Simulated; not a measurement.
# Fe2C2O6, r2SCAN: a self-consistent calculation at fixed positions

Program: an electronic-structure code (development build), plane waves with its own PAW datasets. The cell matches entry 2104757 of the Crystallography Open Database, at 0.980 times its volume per atom.

## Input

Lengths are in Å, energies in eV and positions fractional. Keys for the starting density, mixing and convergence are left out.

```yaml
crystal:
  lattice:
    - [2.32780213, 1.34394967, 5.09388198]
    - [-2.32780213, 1.34394967, 5.09388198]
    - [0.0, -2.68790928, 5.09388198]
  symmetry: { detect: false, time_reversal: true }
  atoms:
    - { symbol: Fe, position: [0.0, 0.0, 0.0], spin: 4.0 }
    - { symbol: Fe, position: [0.5, 0.5, 0.5], spin: 4.0 }
    - { symbol: C, position: [0.25, 0.25, 0.25] }
    - { symbol: C, position: [0.75, 0.75, 0.75] }
    - { symbol: O, position: [0.52427, 0.97573, 0.25] }
    - { symbol: O, position: [0.25, 0.52427, 0.97573] }
    - { symbol: O, position: [0.97573, 0.25, 0.52427] }
    - { symbol: O, position: [0.47573, 0.02427, 0.75] }
    - { symbol: O, position: [0.75, 0.47573, 0.02427] }
    - { symbol: O, position: [0.02427, 0.75, 0.47573] }
kpoints:
  mp_grid: { grid: [5, 5, 5], shift: [0.0, 0.0, 0.0] }
magnetization:
  spin_polarized: true
scf:
  occupations: { method: fermi_dirac }
  lower_state_search: standard
hamiltonian:
  pseudopotentials: { kind: paw }
  xc: r2scan
basis:
  ecutwfc: 500
```

## Result

- Free energy: -12885.3423 eV per cell, -1288.5342 eV per atom (its zero depends on the PAW datasets)
- Energy extrapolated to zero smearing: -12885.3382 eV per cell
- Valence electrons: 76
- k-points at the start of the run: 63
- Spin: collinear
- Total spin moment of the cell: about 0.0 μB

Electrons near each atom are the smooth valence density's integral over a sphere (radii in Å: Fe 1.40, C 1.06, O 0.95). The spheres may overlap, only waves up to 11 Å⁻¹ are summed, and the values aren't ionic charges. The spin moments are the program's own, from other spheres that don't overlap.

| Atom | Electrons | Spin moment, μB |
|---|---|---|
| Fe 1 | 15.32 | 3.45 |
| Fe 2 | 15.32 | -3.45 |
| C 3 | 6.06 | 0.00 |
| C 4 | 6.06 | 0.00 |
| O 5 | 6.03 | 0.00 |
| O 6 | 6.03 | 0.00 |
| O 7 | 6.04 | 0.00 |
| O 8 | 6.03 | 0.00 |
| O 9 | 6.03 | 0.00 |
| O 10 | 6.04 | 0.00 |

Long-wave Fourier components of the smooth valence density, as its integral over the cell times exp(-iG·r), in electrons:

| h k l | d, Å | Re | Im |
|---|---|---|---|
| 1 0 0 | 3.898 | 0.03 | 0.00 |
| 0 0 1 | 3.898 | -0.03 | 0.00 |
| 0 1 1 | 3.566 | 13.0 | 0.00 |
| 1 0 1 | 3.566 | 13.1 | 0.00 |
| 1 1 0 | 3.566 | 13.0 | 0.00 |
| 1 2 1 | 2.773 | 31.0 | 0.00 |
| 2 1 1 | 2.773 | 31.2 | 0.00 |
| 1 1 2 | 2.773 | 31.2 | 0.00 |
| 2 2 2 | 2.547 | -6.51 | 0.00 |
| 1 2 2 | 2.436 | -0.04 | 0.00 |
| 2 2 1 | 2.436 | 0.04 | 0.00 |
| 1 -1 0 | 2.328 | 12.8 | 0.00 |
| 0 1 -1 | 2.328 | 12.8 | 0.00 |
| 1 0 -1 | 2.328 | 12.7 | 0.00 |

This state isn't known to be the ground state.
